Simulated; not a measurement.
# Mn2Bi2, a composed functional: a self-consistent calculation at fixed positions

Program: an electronic-structure code (development build), plane waves with its own PAW datasets. The cell is strained, with displaced atoms. It was generated, and needn't be a real material.

## Input

Lengths are in Å, energies in eV and positions fractional. Keys for the starting density, mixing and convergence are left out.

```yaml
crystal:
  lattice:
    - [4.298444, 0.001853, 0.002142]
    - [-2.147617, 3.716023, 0.003865]
    - [0.003049, 0.008111, 6.113386]
  atoms:
    - { symbol: Mn, position: [0.951612, 0.945905, 0.989602] }
    - { symbol: Mn, position: [0.034646, 0.96562, 0.497039] }
    - { symbol: Bi, position: [0.287816, 0.641773, 0.262455] }
    - { symbol: Bi, position: [0.667655, 0.341524, 0.739809] }
kpoints:
  mp_grid: { grid: [5, 5, 3], shift: [0.0, 0.5, 0.0] }
magnetization:
  spin_polarized: false
scf:
  occupations: { method: fermi_dirac }
  lower_state_search: "off"
hamiltonian:
  pseudopotentials: { kind: paw }
  xc: { exchange: { pbe: 0.57, rpbe: 0.43 }, correlation: pbe }
basis:
  ecutwfc: 420
```

## Result

- Free energy: -32604.2915 eV per cell, -8151.0729 eV per atom (its zero depends on the PAW datasets)
- Energy extrapolated to zero smearing: -32604.0867 eV per cell
- Valence electrons: 60
- k-points at the start of the run: 38
- Spin: not polarised

Electrons near each atom are the smooth valence density's integral over a sphere (radii in Å: Mn 1.40, Bi 1.40). The spheres may overlap, only waves up to 11 Å⁻¹ are summed, and the values aren't ionic charges.

| Atom | Electrons |
|---|---|
| Mn 1 | 14.12 |
| Mn 2 | 14.29 |
| Bi 3 | 12.85 |
| Bi 4 | 12.86 |

Long-wave Fourier components of the smooth valence density, as the integral over the cell of the density times exp(-iG·r), in electrons:

| h k l | d, Å | Re | Im |
|---|---|---|---|
| 0 0 1 | 6.113 | -1.82 | 0.65 |
| 1 0 0 | 3.723 | 15.5 | -0.03 |
| 1 -1 0 | 3.720 | 11.9 | -6.27 |
| 0 1 0 | 3.717 | 11.1 | 5.83 |
| 1 0 1 | 3.183 | -15.5 | 4.09 |
| 0 1 1 | 3.180 | 13.5 | 2.39 |
| 1 -1 -1 | 3.178 | -12.3 | 2.40 |
| 1 -1 1 | 3.177 | 15.5 | 5.89 |
| 1 0 -1 | 3.176 | 15.7 | 7.44 |
| 0 1 -1 | 3.172 | -12.9 | 0.05 |
| 0 0 2 | 3.057 | 4.95 | 2.01 |
| 1 0 2 | 2.365 | 22.2 | 2.89 |
| 0 1 2 | 2.364 | 21.6 | 6.39 |
| 1 -1 -2 | 2.362 | 23.8 | -4.67 |

This state isn't known to be the ground state. Spin polarisation was switched off, and a magnetic state may lie much lower.
